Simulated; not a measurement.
# Br4S4Sb4, r2SCAN with spin-orbit coupling: a self-consistent calculation at fixed positions

Program: an electronic-structure code (development build), plane waves with its own PAW datasets. The cell is strained, with displaced atoms. It was generated, and needn't be a real material.

## Input

Lengths are in Å, energies in eV and positions fractional. Keys for the starting density, mixing and convergence are left out.

```yaml
crystal:
  lattice:
    - [8.35562, -0.046146, -0.222409]
    - [-0.054734, 9.821402, 0.033172]
    - [-0.106989, 0.013453, 4.018096]
  atoms:
    - { symbol: Br, position: [0.508949, 0.829291, 0.26872] }
    - { symbol: Br, position: [0.501633, 0.186813, 0.731157] }
    - { symbol: Br, position: [0.003145, 0.668493, 0.236404] }
    - { symbol: Br, position: [0.969846, 0.318362, 0.729288] }
    - { symbol: S, position: [0.832257, 0.040189, 0.227832] }
    - { symbol: S, position: [0.13908, 0.968771, 0.791006] }
    - { symbol: S, position: [0.361157, 0.463047, 0.294043] }
    - { symbol: S, position: [0.654482, 0.532266, 0.698848] }
    - { symbol: Sb, position: [0.119014, 0.122164, 0.222116] }
    - { symbol: Sb, position: [0.867356, 0.866708, 0.738934] }
    - { symbol: Sb, position: [0.595082, 0.370499, 0.208963] }
    - { symbol: Sb, position: [0.392842, 0.62105, 0.764462] }
kpoints:
  mp_grid: { grid: [2, 2, 5], shift: [0.0, 0.5, 0.0] }
magnetization:
  noncollinear: true
  spin_orbit: true
scf:
  occupations: { method: fermi_dirac }
hamiltonian:
  pseudopotentials: { kind: paw_fr }
  xc: r2scan
basis:
  ecutwfc: 500
```

## Result

- Free energy: -40737.0601 eV per cell, -3394.7550 eV per atom (its zero depends on the PAW datasets)
- Energy extrapolated to zero smearing: -40737.0599 eV per cell
- Valence electrons: 112
- k-points at the start of the run: 10
- Spin: spinor wavefunctions, with every site's spin moment under 0.01 μB

Electrons near each atom are the smooth valence density's integral over a sphere (radii in Å: Br 1.40, S 1.32, Sb 1.40). The spheres may overlap, only waves up to 11 Å⁻¹ are summed, and the values aren't ionic charges.

| Atom | Electrons |
|---|---|
| Br 1 | 6.04 |
| Br 2 | 6.10 |
| Br 3 | 6.03 |
| Br 4 | 6.03 |
| S 5 | 5.30 |
| S 6 | 5.48 |
| S 7 | 5.61 |
| S 8 | 5.43 |
| Sb 9 | 12.99 |
| Sb 10 | 12.87 |
| Sb 11 | 13.17 |
| Sb 12 | 12.99 |

Long-wave Fourier components of the smooth valence density, as the integral over the cell of the density times exp(-iG·r), in electrons:

| h k l | d, Å | Re | Im |
|---|---|---|---|
| 0 1 0 | 9.821 | -0.64 | -0.84 |
| 1 0 0 | 8.346 | -3.16 | 2.38 |
| 1 -1 0 | 6.394 | 29.6 | -0.15 |
| 1 1 0 | 6.326 | 26.8 | 1.73 |
| 0 2 0 | 4.910 | 2.63 | -0.09 |
| 1 -2 0 | 4.252 | 23.6 | 0.56 |
| 1 2 0 | 4.212 | -24.1 | -4.48 |
| 2 0 0 | 4.173 | 18.9 | 1.01 |
| 0 0 1 | 4.014 | 2.88 | 0.25 |
| 2 -1 0 | 3.856 | 19.2 | -0.28 |
| 2 1 0 | 3.826 | -29.1 | -4.91 |
| 0 1 1 | 3.724 | -16.3 | -3.18 |
| 0 1 -1 | 3.707 | 18.9 | -1.10 |
| 1 0 -1 | 3.695 | 3.61 | -1.75 |

This state isn't known to be the ground state.
